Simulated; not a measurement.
# LuCu5, r2SCAN +U: a self-consistent calculation at fixed positions

Program: an electronic-structure code (development build), plane waves with its own PAW datasets. The cell is a slab in vacuum. It was generated, and needn't be a real material.

## Input

Lengths are in Å, energies in eV and positions fractional. Keys for the starting density, mixing and convergence are left out.

```yaml
crystal:
  lattice:
    - [4.928489, 0.0, 0.0]
    - [2.67604, -8.0074, 0.0]
    - [0.0, 0.0, 18.34253654]
  atoms:
    - { symbol: Lu, position: [0.277699, 0.342583, 0.53659626] }
    - { symbol: Cu, position: [0.800739, 0.668977, 0.51384056] }
    - { symbol: Cu, position: [0.806194, 0.157262, 0.52079247] }
    - { symbol: Cu, position: [0.272555, 0.698347, 0.52181005] }
    - { symbol: Cu, position: [0.704001, 0.464733, 0.46340374] }
    - { symbol: Cu, position: [0.363881, 0.998727, 0.49874678] }
kpoints:
  mp_grid: { grid: [4, 3, 1], shift: [0.0, 0.5, 0.0] }
magnetization:
  spin_polarized: false
scf:
  occupations: { method: fermi_dirac }
  lower_state_search: "off"
hamiltonian:
  pseudopotentials: { kind: paw }
  xc: r2scan
  hubbard:
    projectors: all-electron-ortho-atomic
    sites: [{ species: Cu, l: d, u: 2.94, j: 1.0 }]
efield:
  axis: 3
  dipole_correction: true
basis:
  ecutwfc: 500
```

## Result

- Free energy: -47891.4667 eV per cell, -7981.9111 eV per atom (its zero depends on the PAW datasets)
- Energy extrapolated to zero smearing: -47891.4155 eV per cell
- Valence electrons: 120
- k-points at the start of the run: 7
- Spin: not polarised

Electrons near each atom are the smooth valence density's integral over a sphere (radii in Å: Lu 1.40, Cu 1.40). The spheres may overlap, only waves up to 11 Å⁻¹ are summed, and the values aren't ionic charges.

| Atom | Electrons |
|---|---|
| Lu 1 | 22.69 |
| Cu 2 | 18.51 |
| Cu 3 | 18.29 |
| Cu 4 | 18.31 |
| Cu 5 | 18.49 |
| Cu 6 | 18.17 |

Eigenvalues of the Hubbard occupation matrices (for one spin):

- Cu 2 3d: 0.98 0.98 0.99 0.99 1.00
- Cu 3 3d: 0.97 0.98 0.98 0.99 0.99
- Cu 4 3d: 0.98 0.98 0.99 0.99 1.00
- Cu 5 3d: 0.98 0.98 0.99 0.99 0.99
- Cu 6 3d: 0.98 0.98 0.99 0.99 1.00

Long-wave Fourier components of the smooth valence density, as the integral over the cell of the density times exp(-iG·r), in electrons:

| h k l | d, Å | Re | Im |
|---|---|---|---|
| 0 0 1 | 18.343 | -117 | 7.79 |
| 0 0 2 | 9.171 | 110 | -14.9 |
| 0 1 0 | 8.007 | -16.9 | -5.16 |
| 0 1 1 | 7.339 | 17.6 | 5.37 |
| 0 1 -1 | 7.339 | 14.3 | 3.79 |
| 0 0 3 | 6.114 | -98.3 | 20.9 |
| 0 1 2 | 6.032 | -16.3 | -4.46 |
| 0 1 -2 | 6.032 | -10.3 | -1.42 |
| 0 1 3 | 4.859 | 13.2 | 2.60 |
| 0 1 -3 | 4.859 | 5.31 | -1.61 |
| 1 1 0 | 4.744 | -1.23 | -9.66 |
| 1 0 0 | 4.674 | -10.7 | -1.64 |
| 1 1 1 | 4.593 | -5.96 | 7.47 |
| 1 1 -1 | 4.593 | 8.49 | 11.8 |

This state isn't known to be the ground state.
